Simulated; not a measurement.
# Tm4Pt8, PBE: a self-consistent calculation at fixed positions

Program: an electronic-structure code (development build), plane waves with its own PAW datasets. The cell is a slab in vacuum. It was generated, and needn't be a real material.

## Input

Lengths are in Å, energies in eV and positions fractional. Keys for the starting density, mixing and convergence are left out.

```yaml
crystal:
  lattice:
    - [5.468586, 0.0, 0.0]
    - [2.733919, -4.586153, 0.0]
    - [0.0, 0.0, 16.325056]
  atoms:
    - { symbol: Tm, position: [0.185216, 0.210062, 0.149046] }
    - { symbol: Tm, position: [0.561629, 0.523235, 0.413143] }
    - { symbol: Tm, position: [0.553577, 0.522127, 0.21123] }
    - { symbol: Tm, position: [0.883763, 0.884884, 0.480605] }
    - { symbol: Pt, position: [0.682761, 0.708109, 0.050724] }
    - { symbol: Pt, position: [0.042365, 0.021728, 0.312701] }
    - { symbol: Pt, position: [0.710207, 0.164167, 0.050517] }
    - { symbol: Pt, position: [0.048039, 0.546679, 0.316778] }
    - { symbol: Pt, position: [0.8692, 0.876966, 0.179494] }
    - { symbol: Pt, position: [0.21471, 0.223452, 0.443209] }
    - { symbol: Pt, position: [0.200836, 0.696724, 0.047938] }
    - { symbol: Pt, position: [0.540543, 0.034617, 0.314348] }
kpoints:
  mp_grid: { grid: [4, 4, 1], shift: [0.0, 0.5, 0.0] }
magnetization:
  spin_polarized: false
scf:
  occupations: { method: fermi_dirac }
  lower_state_search: "off"
hamiltonian:
  pseudopotentials: { kind: paw }
  xc: pbe
basis:
  ecutwfc: 420
```

## Result

- Free energy: -151836.3401 eV per cell, -12653.0283 eV per atom (its zero depends on the PAW datasets)
- Energy extrapolated to zero smearing: -151835.4878 eV per cell
- Valence electrons: 236
- k-points at the start of the run: 8
- Spin: not polarised

Electrons near each atom are the smooth valence density's integral over a sphere (radii in Å: Tm 1.40, Pt 1.40). The spheres may overlap, only waves up to 11 Å⁻¹ are summed, and the values aren't ionic charges.

| Atom | Electrons |
|---|---|
| Tm 1 | 20.90 |
| Tm 2 | 20.91 |
| Tm 3 | 20.94 |
| Tm 4 | 20.87 |
| Pt 5 | 17.03 |
| Pt 6 | 17.21 |
| Pt 7 | 17.12 |
| Pt 8 | 17.26 |
| Pt 9 | 17.26 |
| Pt 10 | 17.06 |
| Pt 11 | 17.01 |
| Pt 12 | 17.20 |

Long-wave Fourier components of the smooth valence density, as its integral over the cell times exp(-iG·r), in electrons:

| h k l | d, Å | Re | Im |
|---|---|---|---|
| 0 0 1 | 16.325 | -2.31 | -142 |
| 0 0 2 | 8.162 | 13.6 | -1.11 |
| 0 0 3 | 5.442 | -1.63 | -49.7 |
| 1 0 0 | 4.697 | 7.72 | 14.0 |
| 1 1 0 | 4.697 | 5.71 | 16.4 |
| 0 1 0 | 4.586 | 7.28 | 9.40 |
| 1 0 1 | 4.514 | -5.50 | 2.43 |
| 1 0 -1 | 4.514 | -10.1 | 6.42 |
| 1 1 1 | 4.514 | 7.63 | -3.48 |
| 1 1 -1 | 4.514 | 4.52 | -1.77 |
| 0 1 1 | 4.415 | -5.48 | 6.33 |
| 0 1 -1 | 4.415 | -2.47 | 7.74 |
| 0 0 4 | 4.081 | 10.6 | -3.28 |
| 1 0 2 | 4.071 | 7.22 | 7.64 |

This state isn't known to be the ground state.
